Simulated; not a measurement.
# Ta4Te8V4, r2SCAN: a self-consistent calculation at fixed positions

Program: an electronic-structure code (development build), plane waves with its own PAW datasets. The cell is a known structure type with other elements put in, at an estimated volume. It was generated, and needn't be a real material.

## Input

Lengths are in Å, energies in eV and positions fractional. Keys for the starting density, mixing and convergence are left out.

```yaml
crystal:
  lattice:
    - [8.22625202, 0.0, 0.0]
    - [0.0, 6.3216536, 0.0]
    - [-3.54485461, 0.0, 7.02096138]
  atoms:
    - { symbol: Ta, position: [0.4904, 0.4846, 0.1994] }
    - { symbol: Ta, position: [0.5096, 0.9846, 0.3006] }
    - { symbol: Ta, position: [0.5096, 0.5154, 0.8006] }
    - { symbol: Ta, position: [0.4904, 0.0154, 0.6994] }
    - { symbol: Te, position: [0.1804, 0.7501, 0.091] }
    - { symbol: Te, position: [0.8196, 0.2501, 0.409] }
    - { symbol: Te, position: [0.8196, 0.2499, 0.909] }
    - { symbol: Te, position: [0.1804, 0.7499, 0.591] }
    - { symbol: Te, position: [0.7276, 0.7431, 0.6378] }
    - { symbol: Te, position: [0.2724, 0.2431, 0.8622] }
    - { symbol: Te, position: [0.2724, 0.2569, 0.3622] }
    - { symbol: Te, position: [0.7276, 0.7569, 0.1378] }
    - { symbol: V, position: [0.3985, 0.6526, 0.4442] }
    - { symbol: V, position: [0.6015, 0.1526, 0.0558] }
    - { symbol: V, position: [0.6015, 0.3474, 0.5558] }
    - { symbol: V, position: [0.3985, 0.8474, 0.9442] }
kpoints:
  mp_grid: { grid: [3, 3, 3], shift: [0.0, 0.5, 0.0] }
magnetization:
  spin_polarized: false
scf:
  occupations: { method: fermi_dirac }
  lower_state_search: "off"
hamiltonian:
  pseudopotentials: { kind: paw }
  xc: r2scan
basis:
  ecutwfc: 500
```

## Result

- Free energy: -107407.8542 eV per cell, -6712.9909 eV per atom (its zero depends on the PAW datasets)
- Energy extrapolated to zero smearing: -107407.6772 eV per cell
- Valence electrons: 232
- k-points at the start of the run: 10
- Spin: not polarised

Electrons near each atom are the smooth valence density's integral over a sphere (radii in Å: Ta 1.40, Te 1.40, V 1.40). The spheres may overlap, only waves up to 11 Å⁻¹ are summed, and the values aren't ionic charges.

| Atom | Electrons |
|---|---|
| Ta 1 | 11.35 |
| Ta 2 | 11.35 |
| Ta 3 | 11.35 |
| Ta 4 | 11.35 |
| Te 5 | 14.29 |
| Te 6 | 14.29 |
| Te 7 | 14.29 |
| Te 8 | 14.29 |
| Te 9 | 14.31 |
| Te 10 | 14.31 |
| Te 11 | 14.31 |
| Te 12 | 14.31 |
| V 13 | 12.82 |
| V 14 | 12.82 |
| V 15 | 12.82 |
| V 16 | 12.82 |

Long-wave Fourier components of the smooth valence density, as its integral over the cell times exp(-iG·r), in electrons:

| h k l | d, Å | Re | Im |
|---|---|---|---|
| 1 0 0 | 7.343 | -67.7 | 0.00 |
| 1 1 0 | 4.791 | 16.7 | 0.00 |
| 1 -1 0 | 4.791 | -16.7 | 0.00 |
| 0 1 1 | 4.698 | 12.5 | 0.00 |
| 0 1 -1 | 4.698 | 12.5 | 0.00 |
| 1 1 -1 | 4.644 | -15.5 | 0.00 |
| 1 -1 -1 | 4.644 | -15.5 | 0.00 |
| 1 0 -2 | 3.931 | -8.79 | 0.00 |
| 2 0 0 | 3.672 | -26.6 | 0.00 |
| 0 0 2 | 3.510 | 14.4 | 0.00 |
| 1 1 1 | 3.506 | 0.64 | 0.00 |
| 1 -1 1 | 3.506 | 0.64 | 0.00 |
| 2 1 -1 | 3.440 | 6.23 | 0.00 |
| 2 -1 -1 | 3.440 | 6.23 | 0.00 |

This state isn't known to be the ground state.
